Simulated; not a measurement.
# P2Cu3K3, PBE: a self-consistent calculation at fixed positions

Program: an electronic-structure code (development build), plane waves with its own PAW datasets. The cell is strained, with displaced atoms. It was generated, and needn't be a real material.

## Input

Lengths are in Å, energies in eV and positions fractional. Keys for the starting density, mixing and convergence are left out.

```yaml
crystal:
  lattice:
    - [2.804143, 4.63121, -0.084447]
    - [-2.846241, 4.655515, 0.043394]
    - [-0.134445, -3.123103, 6.800223]
  atoms:
    - { symbol: P, position: [0.75417, 0.740553, 0.203633] }
    - { symbol: P, position: [0.253026, 0.279366, 0.781984] }
    - { symbol: Cu, position: [0.511734, 0.488182, 0.019487] }
    - { symbol: Cu, position: [0.037041, 0.472698, 8.2e-05] }
    - { symbol: Cu, position: [0.53174, 0.98242, 0.003629] }
    - { symbol: K, position: [0.485923, 0.475409, 0.485797] }
    - { symbol: K, position: [0.11484, 0.076788, 0.274055] }
    - { symbol: K, position: [0.896945, 0.906769, 0.718955] }
kpoints:
  mp_grid: { grid: [4, 4, 3], shift: [0.5, 0.0, 0.5] }
magnetization:
  spin_polarized: false
scf:
  occupations: { method: fermi_dirac }
  lower_state_search: "off"
hamiltonian:
  pseudopotentials: { kind: paw }
  xc: pbe
basis:
  ecutwfc: 420
```

## Result

- Free energy: -26002.0346 eV per cell, -3250.2543 eV per atom (its zero depends on the PAW datasets)
- Energy extrapolated to zero smearing: -26002.0342 eV per cell
- Valence electrons: 94
- k-points at the start of the run: 24
- Spin: not polarised

Electrons near each atom are the smooth valence density's integral over a sphere (radii in Å: P 1.39, Cu 1.40, K 1.40). The spheres may overlap, only waves up to 11 Å⁻¹ are summed, and the values aren't ionic charges.

| Atom | Electrons |
|---|---|
| P 1 | 5.20 |
| P 2 | 4.96 |
| Cu 3 | 18.92 |
| Cu 4 | 18.87 |
| Cu 5 | 18.91 |
| K 6 | 7.83 |
| K 7 | 7.89 |
| K 8 | 7.87 |

Long-wave Fourier components of the smooth valence density, as its integral over the cell times exp(-iG·r), in electrons:

| h k l | d, Å | Re | Im |
|---|---|---|---|
| 0 0 1 | 6.781 | 45.4 | -3.26 |
| 0 1 0 | 4.748 | -12.5 | -2.66 |
| 1 0 0 | 4.633 | -13.0 | -0.29 |
| 1 1 -1 | 4.535 | -12.7 | 3.18 |
| 1 0 -1 | 4.418 | -10.3 | -1.68 |
| 0 1 -1 | 4.317 | -11.5 | -2.62 |
| 1 1 0 | 4.210 | -11.9 | 4.64 |
| 0 1 1 | 3.568 | -12.6 | 0.23 |
| 1 1 -2 | 3.444 | -13.1 | 5.13 |
| 1 0 1 | 3.421 | -13.5 | 4.07 |
| 0 0 2 | 3.391 | 36.1 | -4.30 |
| 1 0 -2 | 3.172 | -31.9 | -2.23 |
| 0 1 -2 | 3.065 | -30.4 | -4.55 |
| 1 1 1 | 3.047 | -30.8 | -1.22 |

This state isn't known to be the ground state.
